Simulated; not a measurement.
# N8Ge6, PBE: a self-consistent calculation at fixed positions

Program: an electronic-structure code (development build), plane waves with its own PAW datasets. The cell is a slab in vacuum. It was generated, and needn't be a real material.

## Input

Lengths are in Å, energies in eV and positions fractional. Keys for the starting density, mixing and convergence are left out.

```yaml
crystal:
  lattice:
    - [6.170937, 0.0, 0.0]
    - [-2.031766, 5.597267, 0.0]
    - [0.0, 0.0, 21.27518213]
  atoms:
    - { symbol: "N", position: [0.162802, 0.150707, 0.55798416] }
    - { symbol: "N", position: [0.676256, 0.122602, 0.54891278] }
    - { symbol: "N", position: [0.862351, 0.419408, 0.43169206] }
    - { symbol: "N", position: [0.189063, 0.692854, 0.53210663] }
    - { symbol: "N", position: [0.658527, 0.595288, 0.54812322] }
    - { symbol: "N", position: [0.931488, 0.92522, 0.43969465] }
    - { symbol: "N", position: [0.439556, 0.945997, 0.41495302] }
    - { symbol: "N", position: [0.366924, 0.397307, 0.42777592] }
    - { symbol: Ge, position: [0.705522, 0.070901, 0.46212079] }
    - { symbol: Ge, position: [0.897519, 0.654173, 0.48475651] }
    - { symbol: Ge, position: [0.347386, 0.459291, 0.52080903] }
    - { symbol: Ge, position: [0.908177, 0.133102, 0.60047346] }
    - { symbol: Ge, position: [0.21503, 0.096671, 0.39952655] }
    - { symbol: Ge, position: [0.353254, 0.973131, 0.57881535] }
kpoints:
  mp_grid: { grid: [3, 3, 1], shift: [0.5, 0.0, 0.0] }
magnetization:
  spin_polarized: false
scf:
  occupations: { method: fermi_dirac }
  lower_state_search: "off"
hamiltonian:
  pseudopotentials: { kind: paw }
  xc: pbe
efield:
  axis: 3
  dipole_correction: true
basis:
  ecutwfc: 420
```

## Result

- Free energy: -28829.4554 eV per cell, -2059.2468 eV per atom (its zero depends on the PAW datasets)
- Energy extrapolated to zero smearing: -28829.3083 eV per cell
- Valence electrons: 124
- k-points at the start of the run: 5
- Spin: not polarised

Electrons near each atom are the smooth valence density's integral over a sphere (radii in Å: N 1.02, Ge 1.40). The spheres may overlap, only waves up to 11 Å⁻¹ are summed, and the values aren't ionic charges.

| Atom | Electrons |
|---|---|
| N 1 | 5.02 |
| N 2 | 4.98 |
| N 3 | 4.73 |
| N 4 | 4.82 |
| N 5 | 4.69 |
| N 6 | 4.97 |
| N 7 | 4.71 |
| N 8 | 4.65 |
| Ge 9 | 13.69 |
| Ge 10 | 14.09 |
| Ge 11 | 13.50 |
| Ge 12 | 13.60 |
| Ge 13 | 13.53 |
| Ge 14 | 13.39 |

Long-wave Fourier components of the smooth valence density, as its integral over the cell times exp(-iG·r), in electrons:

| h k l | d, Å | Re | Im |
|---|---|---|---|
| 0 0 1 | 21.275 | -112 | 0.89 |
| 0 0 2 | 10.638 | 81.6 | -1.50 |
| 0 0 3 | 7.092 | -42.4 | 1.76 |
| 1 0 0 | 5.801 | 4.23 | -5.57 |
| 0 1 0 | 5.597 | 23.5 | -13.5 |
| 1 0 1 | 5.596 | -4.99 | 4.25 |
| 1 0 -1 | 5.596 | -1.18 | 3.04 |
| 0 1 1 | 5.413 | -17.5 | 11.5 |
| 0 1 -1 | 5.413 | -18.6 | 8.81 |
| 0 0 4 | 5.319 | 6.65 | -1.75 |
| 1 0 2 | 5.093 | 1.05 | 1.58 |
| 1 0 -2 | 5.093 | -0.39 | 1.12 |
| 1 -1 0 | 4.962 | 3.57 | -1.38 |
| 0 1 2 | 4.953 | 3.08 | -3.48 |

This state isn't known to be the ground state.
